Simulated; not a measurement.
# Gd2Pd6B2, a composed functional: a self-consistent calculation at fixed positions

Program: an electronic-structure code (development build), plane waves with its own PAW datasets. The cell is strained, with displaced atoms. It was generated, and needn't be a real material.

## Input

Lengths are in Å, energies in eV and positions fractional. Keys for the starting density, mixing and convergence are left out.

```yaml
crystal:
  lattice:
    - [8.383591, -0.01471, -0.069272]
    - [-0.007355, 4.262395, 0.028583]
    - [-0.034636, 0.028583, 4.190921]
  atoms:
    - { symbol: Gd, position: [0.988591, 0.988526, 0.03001] }
    - { symbol: Gd, position: [0.486194, 0.001455, 0.014369] }
    - { symbol: Pd, position: [0.002562, 0.49235, 0.449239] }
    - { symbol: Pd, position: [0.49445, 0.50896, 0.426397] }
    - { symbol: Pd, position: [0.263653, 0.977753, 0.478961] }
    - { symbol: Pd, position: [0.740396, 0.972335, 0.521181] }
    - { symbol: Pd, position: [0.304089, 0.484099, 0.976776] }
    - { symbol: Pd, position: [0.731476, 0.488055, 0.045911] }
    - { symbol: B, position: [0.236142, 0.490251, 0.46413] }
    - { symbol: B, position: [0.742086, 0.504079, 0.454368] }
kpoints:
  mp_grid: { grid: [2, 4, 4], shift: [0.5, 0.0, 0.0] }
magnetization:
  spin_polarized: false
scf:
  occupations: { method: fermi_dirac }
  lower_state_search: "off"
hamiltonian:
  pseudopotentials: { kind: paw }
  xc: { exchange: pbe, correlation: pbe }
basis:
  ecutwfc: 420
```

## Result

- Free energy: -60801.6697 eV per cell, -6080.1670 eV per atom (its zero depends on the PAW datasets)
- Energy extrapolated to zero smearing: -60800.7588 eV per cell
- Valence electrons: 150
- k-points at the start of the run: 16
- Spin: not polarised

Electrons near each atom are the smooth valence density's integral over a sphere (radii in Å: Gd 1.40, Pd 1.40, B 1.15). The spheres may overlap, only waves up to 11 Å⁻¹ are summed, and the values aren't ionic charges.

| Atom | Electrons |
|---|---|
| Gd 1 | 15.93 |
| Gd 2 | 16.20 |
| Pd 3 | 17.63 |
| Pd 4 | 17.81 |
| Pd 5 | 17.58 |
| Pd 6 | 17.55 |
| Pd 7 | 17.71 |
| Pd 8 | 17.84 |
| B 9 | 3.28 |
| B 10 | 3.84 |

Long-wave Fourier components of the smooth valence density, as its integral over the cell times exp(-iG·r), in electrons:

| h k l | d, Å | Re | Im |
|---|---|---|---|
| 1 0 0 | 8.383 | -9.97 | -0.23 |
| 0 1 0 | 4.262 | -6.23 | 2.88 |
| 2 0 0 | 4.191 | -2.41 | 10.6 |
| 0 0 1 | 4.190 | -4.43 | -17.6 |
| 1 -1 0 | 3.804 | 4.94 | -0.08 |
| 1 1 0 | 3.794 | 3.01 | -0.39 |
| 1 0 -1 | 3.773 | -7.10 | 0.29 |
| 1 0 1 | 3.724 | -3.01 | 1.09 |
| 0 1 1 | 3.008 | -0.41 | 3.30 |
| 2 -1 0 | 2.993 | -2.57 | 0.37 |
| 2 0 -1 | 2.988 | 5.54 | 16.5 |
| 2 1 0 | 2.983 | -1.91 | -1.78 |
| 0 1 -1 | 2.968 | -0.67 | -13.1 |
| 2 0 1 | 2.939 | 3.84 | -1.68 |

This state isn't known to be the ground state.
